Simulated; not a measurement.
# H8F2Cr2, LDA +U: a self-consistent calculation at fixed positions

Program: an electronic-structure code (development build), plane waves with its own PAW datasets. The cell is a known structure type with other elements put in, at an estimated volume. It was generated, and needn't be a real material.

## Input

Lengths are in Å, energies in eV and positions fractional. Keys for the starting density, mixing and convergence are left out.

```yaml
crystal:
  lattice:
    - [3.2336927, 2.97289966, 0.0]
    - [3.2336927, -2.97289966, 0.0]
    - [0.0, 0.0, -6.48736508]
  atoms:
    - { symbol: H, position: [0.1744, 0.1998, 0.75] }
    - { symbol: H, position: [0.8256, 0.8002, 0.25] }
    - { symbol: H, position: [0.1998, 0.1744, 0.25] }
    - { symbol: H, position: [0.8002, 0.8256, 0.75] }
    - { symbol: H, position: [0.6911, 0.3089, 0.572] }
    - { symbol: H, position: [0.3089, 0.6911, 0.072] }
    - { symbol: H, position: [0.3089, 0.6911, 0.428] }
    - { symbol: H, position: [0.6911, 0.3089, 0.928] }
    - { symbol: F, position: [0.3534, 0.6466, 0.75] }
    - { symbol: F, position: [0.6466, 0.3534, 0.25] }
    - { symbol: Cr, position: [0.839, 0.161, 0.75] }
    - { symbol: Cr, position: [0.161, 0.839, 0.25] }
  symmetry: { detect: false, time_reversal: true }
kpoints:
  mp_grid: { grid: [4, 4, 3], shift: [0.5, 0.5, 0.5] }
magnetization:
  spin_polarized: true
scf:
  occupations: { method: fermi_dirac, width: 0.1401 }
  lower_state_search: "off"
hamiltonian:
  pseudopotentials: { kind: paw }
  xc: lda
  hubbard:
    projectors: all-electron-ortho-atomic
    sites: [{ species: Cr, l: d, u: 5.38, j: 0.94 }]
basis:
  ecutwfc: 420
```

## Result

- Free energy: -8336.9409 eV per cell, -694.7451 eV per atom (its zero depends on the PAW datasets)
- Energy extrapolated to zero smearing: -8336.9382 eV per cell
- Valence electrons: 50
- k-points at the start of the run: 24
- Spin: collinear
- Total spin moment of the cell: about 2.0 μB

Electrons near each atom are the smooth valence density's integral over a sphere (radii in Å: H 0.66, F 0.96, Cr 1.40). The spheres may overlap, only waves up to 11 Å⁻¹ are summed, and the values aren't ionic charges. The spin moments are the program's own, from other spheres that don't overlap.

| Atom | Electrons | Spin moment, μB |
|---|---|---|
| H 1 | 0.67 | -0.03 |
| H 2 | 0.67 | -0.03 |
| H 3 | 0.67 | -0.03 |
| H 4 | 0.67 | -0.03 |
| H 5 | 0.68 | -0.01 |
| H 6 | 0.68 | -0.01 |
| H 7 | 0.68 | -0.01 |
| H 8 | 0.68 | -0.01 |
| F 9 | 6.52 | -0.07 |
| F 10 | 6.52 | -0.07 |
| Cr 11 | 13.91 | 0.66 |
| Cr 12 | 13.91 | 0.66 |

Long-wave Fourier components of the smooth valence density, as its integral over the cell times exp(-iG·r), in electrons:

| h k l | d, Å | Re | Im |
|---|---|---|---|
| 1 0 0 | 4.377 | 4.32 | 0.00 |
| 0 1 0 | 4.377 | 4.32 | 0.00 |
| 1 0 1 | 3.628 | -9.35 | 0.00 |
| 1 0 -1 | 3.628 | 9.35 | 0.00 |
| 0 1 1 | 3.628 | 9.35 | 0.00 |
| 0 1 -1 | 3.628 | -9.35 | 0.00 |
| 0 0 2 | 3.244 | -32.0 | 0.00 |
| 1 1 0 | 3.234 | 31.7 | 0.00 |
| 1 -1 0 | 2.973 | -10.5 | 0.00 |
| 1 -1 1 | 2.703 | -25.4 | 0.00 |
| 1 -1 -1 | 2.703 | 25.4 | 0.00 |
| 1 0 2 | 2.606 | -4.48 | 0.00 |
| 1 0 -2 | 2.606 | -4.48 | 0.00 |
| 0 1 2 | 2.606 | -4.48 | 0.00 |

This state isn't known to be the ground state.
